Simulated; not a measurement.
# NiO2H2, r2SCAN: a self-consistent calculation at fixed positions

Program: an electronic-structure code (development build), plane waves with its own PAW datasets. The cell matches entry 1548811 of the Crystallography Open Database, at 0.999 times its volume per atom.

## Input

Lengths are in Å, energies in eV and positions fractional. Keys for the starting density, mixing and convergence are left out.

```yaml
crystal:
  lattice:
    - [3.125354, 0.0, 0.0]
    - [-1.562677, 2.706638, 0.0]
    - [0.0, 0.0, 4.603871]
  atoms:
    - { symbol: Ni, position: [0.0, 0.0, 0.0] }
    - { symbol: O, position: [0.3333, 0.6667, 0.2153] }
    - { symbol: O, position: [0.6667, 0.3333, 0.7847] }
    - { symbol: H, position: [0.3333, 0.6667, 0.4537] }
    - { symbol: H, position: [0.6667, 0.3333, 0.5463] }
kpoints:
  mp_grid: { grid: [7, 7, 4], shift: [0.0, 0.0, 0.0] }
magnetization:
  spin_polarized: false
scf:
  occupations: { method: fermi_dirac }
  lower_state_search: "off"
hamiltonian:
  pseudopotentials: { kind: paw }
  xc: r2scan
basis:
  ecutwfc: 500
```

## Result

- Free energy: -7012.4951 eV per cell, -1402.4990 eV per atom (its zero depends on the PAW datasets)
- Energy extrapolated to zero smearing: -7012.4289 eV per cell
- Valence electrons: 32
- k-points at the start of the run: 60
- Spin: not polarised

Electrons near each atom are the smooth valence density's integral over a sphere (radii in Å: Ni 1.38, O 0.95, H 0.66). The spheres may overlap, only waves up to 11 Å⁻¹ are summed, and the values aren't ionic charges.

| Atom | Electrons |
|---|---|
| Ni 1 | 17.81 |
| O 2 | 5.75 |
| O 3 | 5.75 |
| H 4 | 0.78 |
| H 5 | 0.78 |

Long-wave Fourier components of the smooth valence density, as its integral over the cell times exp(-iG·r), in electrons:

| h k l | d, Å | Re | Im |
|---|---|---|---|
| 0 0 1 | 4.604 | 16.6 | 0.00 |
| 1 0 0 | 2.707 | 8.29 | 0.00 |
| 0 1 0 | 2.707 | 8.29 | 0.00 |
| 1 -1 0 | 2.707 | 8.29 | 0.00 |
| 0 1 1 | 2.333 | 17.7 | 0.00 |
| 0 1 -1 | 2.333 | 5.05 | 0.00 |
| 1 0 1 | 2.333 | 5.05 | 0.00 |
| 1 0 -1 | 2.333 | 17.7 | 0.00 |
| 1 -1 1 | 2.333 | 17.7 | 0.00 |
| 1 -1 -1 | 2.333 | 5.05 | 0.00 |
| 0 0 2 | 2.302 | 5.70 | 0.00 |
| 0 1 2 | 1.754 | 12.9 | 0.00 |
| 0 1 -2 | 1.754 | 9.89 | 0.00 |
| 1 0 2 | 1.754 | 9.89 | 0.00 |

This state isn't known to be the ground state.
